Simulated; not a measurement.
# Si4Nd2, r2SCAN: a self-consistent calculation at fixed positions

Program: an electronic-structure code (development build), plane waves with its own PAW datasets. The cell is a slab in vacuum. It was generated, and needn't be a real material.

## Input

Lengths are in Å, energies in eV and positions fractional. Keys for the starting density, mixing and convergence are left out.

```yaml
crystal:
  lattice:
    - [4.227597, 0.0, 0.0]
    - [2.29049, -9.414877, 0.0]
    - [0.0, 0.0, 10.807826]
  atoms:
    - { symbol: Si, position: [0.420024, 0.113936, 0.046446] }
    - { symbol: Si, position: [0.76373, 0.386792, 0.261414] }
    - { symbol: Si, position: [0.91966, 0.217083, 0.105613] }
    - { symbol: Si, position: [0.660784, 0.678714, 0.190785] }
    - { symbol: Nd, position: [0.041494, 0.875642, 0.123994], spin: 3.0 }
    - { symbol: Nd, position: [0.265439, 0.47491, 0.018078], spin: 3.0 }
kpoints:
  mp_grid: { grid: [5, 2, 1], shift: [0.0, 0.5, 0.0] }
magnetization:
  spin_polarized: true
scf:
  occupations: { method: fermi_dirac }
hamiltonian:
  pseudopotentials: { kind: paw }
  xc: r2scan
basis:
  ecutwfc: 500
```

## Result

- Free energy: -17243.7600 eV per cell, -2873.9600 eV per atom (its zero depends on the PAW datasets)
- Energy extrapolated to zero smearing: -17243.6535 eV per cell
- Valence electrons: 44
- k-points at the start of the run: 5
- Spin: collinear
- Total spin moment of the cell: about 7.8 μB

Electrons near each atom are the smooth valence density's integral over a sphere (radii in Å: Si 1.40, Nd 1.40). The spheres may overlap, only waves up to 11 Å⁻¹ are summed, and the values aren't ionic charges. The spin moments are the program's own, from other spheres that don't overlap.

| Atom | Electrons | Spin moment, μB |
|---|---|---|
| Si 1 | 3.23 | 0.00 |
| Si 2 | 2.92 | 0.08 |
| Si 3 | 3.42 | 0.00 |
| Si 4 | 3.02 | -0.02 |
| Nd 5 | 11.52 | 3.42 |
| Nd 6 | 11.50 | 3.69 |

Long-wave Fourier components of the smooth valence density, as its integral over the cell times exp(-iG·r), in electrons:

| h k l | d, Å | Re | Im |
|---|---|---|---|
| 0 0 1 | 10.808 | 29.5 | -21.1 |
| 0 1 0 | 9.415 | -4.28 | 2.03 |
| 0 1 1 | 7.099 | 0.82 | -0.86 |
| 0 1 -1 | 7.099 | -6.80 | 2.47 |
| 0 0 2 | 5.404 | 8.92 | -19.0 |
| 0 2 0 | 4.707 | 6.09 | 9.70 |
| 0 1 2 | 4.687 | 0.03 | -9.05 |
| 0 1 -2 | 4.687 | -10.5 | 2.23 |
| 0 2 1 | 4.316 | 13.1 | 6.95 |
| 0 2 -1 | 4.316 | 0.86 | 4.75 |
| 1 1 0 | 4.141 | 6.33 | 8.75 |
| 1 0 0 | 4.108 | 6.57 | -7.42 |
| 1 1 1 | 3.867 | 3.69 | 4.69 |
| 1 1 -1 | 3.867 | 3.03 | 15.5 |

This state isn't known to be the ground state. An open f shell has many self-consistent states, and a run often ends in a higher one.
